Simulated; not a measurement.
# HoCeCo2O5, a composed functional: a self-consistent calculation at fixed positions

Program: an electronic-structure code (development build), plane waves with its own PAW datasets. The cell is a known structure type with other elements put in, at an estimated volume. It was generated, and needn't be a real material.

## Input

Lengths are in Å, energies in eV and positions fractional. Keys for the starting density, mixing and convergence are left out.

```yaml
crystal:
  lattice:
    - [3.883846, 0.0, 0.0]
    - [0.0, 3.869764, 0.0]
    - [0.0, 0.0, 7.467753]
  atoms:
    - { symbol: Ho, position: [0.0, 0.0, 0.5] }
    - { symbol: Ce, position: [0.0, 0.0, 0.0] }
    - { symbol: Co, position: [0.5, 0.5, 0.26421] }
    - { symbol: Co, position: [0.5, 0.5, 0.73579] }
    - { symbol: O, position: [0.5, 0.5, 0.0] }
    - { symbol: O, position: [0.5, 0.0, 0.3143] }
    - { symbol: O, position: [0.5, 0.0, 0.6857] }
    - { symbol: O, position: [0.0, 0.5, 0.3129] }
    - { symbol: O, position: [0.0, 0.5, 0.6871] }
kpoints:
  mp_grid: { grid: [5, 5, 3], shift: [0.5, 0.5, 0.0] }
magnetization:
  spin_polarized: false
scf:
  occupations: { method: fermi_dirac }
  lower_state_search: "off"
hamiltonian:
  pseudopotentials: { kind: paw }
  xc: { exchange: { rpw86: 0.71, slater: 0.29 }, correlation: pbe }
basis:
  ecutwfc: 420
```

## Result

- Free energy: -30893.4314 eV per cell, -3432.6035 eV per atom (its zero depends on the PAW datasets)
- Energy extrapolated to zero smearing: -30892.9180 eV per cell
- Valence electrons: 97
- k-points at the start of the run: 18
- Spin: not polarised

Electrons near each atom are the smooth valence density's integral over a sphere (radii in Å: Ho 1.40, Ce 1.40, Co 1.39, O 0.95). The spheres may overlap, only waves up to 11 Å⁻¹ are summed, and the values aren't ionic charges.

| Atom | Electrons |
|---|---|
| Ho 1 | 19.04 |
| Ce 2 | 9.10 |
| Co 3 | 17.19 |
| Co 4 | 17.19 |
| O 5 | 5.62 |
| O 6 | 5.64 |
| O 7 | 5.64 |
| O 8 | 5.65 |
| O 9 | 5.65 |

Long-wave Fourier components of the smooth valence density, as its integral over the cell times exp(-iG·r), in electrons:

| h k l | d, Å | Re | Im |
|---|---|---|---|
| 0 0 1 | 7.468 | -15.4 | 0.00 |
| 1 0 0 | 3.884 | -10.8 | 0.00 |
| 0 1 0 | 3.870 | -10.8 | 0.00 |
| 0 0 2 | 3.734 | -14.4 | 0.00 |
| 1 0 1 | 3.446 | -11.6 | 0.00 |
| 1 0 -1 | 3.446 | -11.6 | 0.00 |
| 0 1 1 | 3.436 | -11.7 | 0.00 |
| 0 1 -1 | 3.436 | -11.7 | 0.00 |
| 1 1 0 | 2.741 | 27.9 | 0.00 |
| 1 -1 0 | 2.741 | 27.9 | 0.00 |
| 1 0 2 | 2.692 | 35.3 | 0.00 |
| 1 0 -2 | 2.692 | 35.3 | 0.00 |
| 0 1 2 | 2.687 | 35.4 | 0.00 |
| 0 1 -2 | 2.687 | 35.4 | 0.00 |

This state isn't known to be the ground state.
